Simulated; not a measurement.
# Na2P2F10, PBEsol: a self-consistent calculation at fixed positions

Program: an electronic-structure code (development build), plane waves with its own PAW datasets. The cell is a known structure type with other elements put in, at an estimated volume, with no exact symmetry. It was generated, and needn't be a real material.

## Input

Lengths are in Å, energies in eV and positions fractional. Keys for the starting density, mixing and convergence are left out.

```yaml
crystal:
  lattice:
    - [3.91374942, 3.82840792, -0.22143632]
    - [3.96447404, -3.88047874, -0.12183808]
    - [3.97886738, 0.06423205, -7.34527292]
  atoms:
    - { symbol: Na, position: [0.760987, 0.260997, 0.489151] }
    - { symbol: Na, position: [0.210096, 0.792188, 0.985377] }
    - { symbol: P, position: [0.856753, 0.626167, 0.76191] }
    - { symbol: P, position: [0.599319, 0.893101, 0.289688] }
    - { symbol: F, position: [0.021821, 0.40098, 0.268837] }
    - { symbol: F, position: [0.446318, 0.108234, 0.744895] }
    - { symbol: F, position: [0.888328, 0.824715, 0.582575] }
    - { symbol: F, position: [0.883996, 0.922404, 0.111344] }
    - { symbol: F, position: [0.085892, 0.551852, 0.848688] }
    - { symbol: F, position: [0.568886, 0.081255, 0.351164] }
    - { symbol: F, position: [0.781809, 0.371664, 0.754128] }
    - { symbol: F, position: [0.349171, 0.822302, 0.215482] }
    - { symbol: F, position: [0.520682, 0.499357, 0.976341] }
    - { symbol: F, position: [0.547058, 0.526759, 0.47228] }
kpoints:
  mp_grid: { grid: [4, 4, 3], shift: [0.5, 0.5, 0.5] }
magnetization:
  spin_polarized: false
scf:
  occupations: { method: fermi_dirac }
  lower_state_search: "off"
hamiltonian:
  pseudopotentials: { kind: paw }
  xc: pbesol
basis:
  ecutwfc: 420
```

## Result

- Free energy: -12431.5914 eV per cell, -887.9708 eV per atom (its zero depends on the PAW datasets)
- Energy extrapolated to zero smearing: -12431.4790 eV per cell
- Valence electrons: 98
- k-points at the start of the run: 24
- Spin: not polarised

Electrons near each atom are the smooth valence density's integral over a sphere (radii in Å: Na 1.40, P 1.39, F 0.96). The spheres may overlap, only waves up to 11 Å⁻¹ are summed, and the values aren't ionic charges.

| Atom | Electrons |
|---|---|
| Na 1 | 9.61 |
| Na 2 | 8.64 |
| P 3 | 8.94 |
| P 4 | 8.71 |
| F 5 | 6.71 |
| F 6 | 6.67 |
| F 7 | 6.88 |
| F 8 | 6.75 |
| F 9 | 6.72 |
| F 10 | 7.02 |
| F 11 | 6.84 |
| F 12 | 6.64 |
| F 13 | 6.62 |
| F 14 | 6.63 |

Long-wave Fourier components of the smooth valence density, as its integral over the cell times exp(-iG·r), in electrons:

| h k l | d, Å | Re | Im |
|---|---|---|---|
| 0 0 1 | 7.163 | -0.66 | -0.61 |
| 1 0 1 | 5.203 | 2.78 | -16.2 |
| 0 1 1 | 5.201 | 1.95 | 3.78 |
| 0 1 0 | 5.145 | -5.18 | 5.67 |
| 1 0 0 | 5.023 | -3.59 | 12.7 |
| 1 1 1 | 3.938 | 0.35 | -1.20 |
| 1 -1 0 | 3.853 | -20.9 | -8.44 |
| 1 0 2 | 3.696 | 0.05 | -4.82 |
| 0 1 2 | 3.648 | 4.00 | -5.55 |
| 0 1 -1 | 3.591 | -5.77 | 24.6 |
| 0 0 2 | 3.582 | -1.45 | 6.65 |
| 1 1 2 | 3.525 | 36.9 | 2.09 |
| 1 0 -1 | 3.507 | 9.09 | -22.5 |
| 1 -1 1 | 3.431 | 18.0 | 1.02 |

This state isn't known to be the ground state.
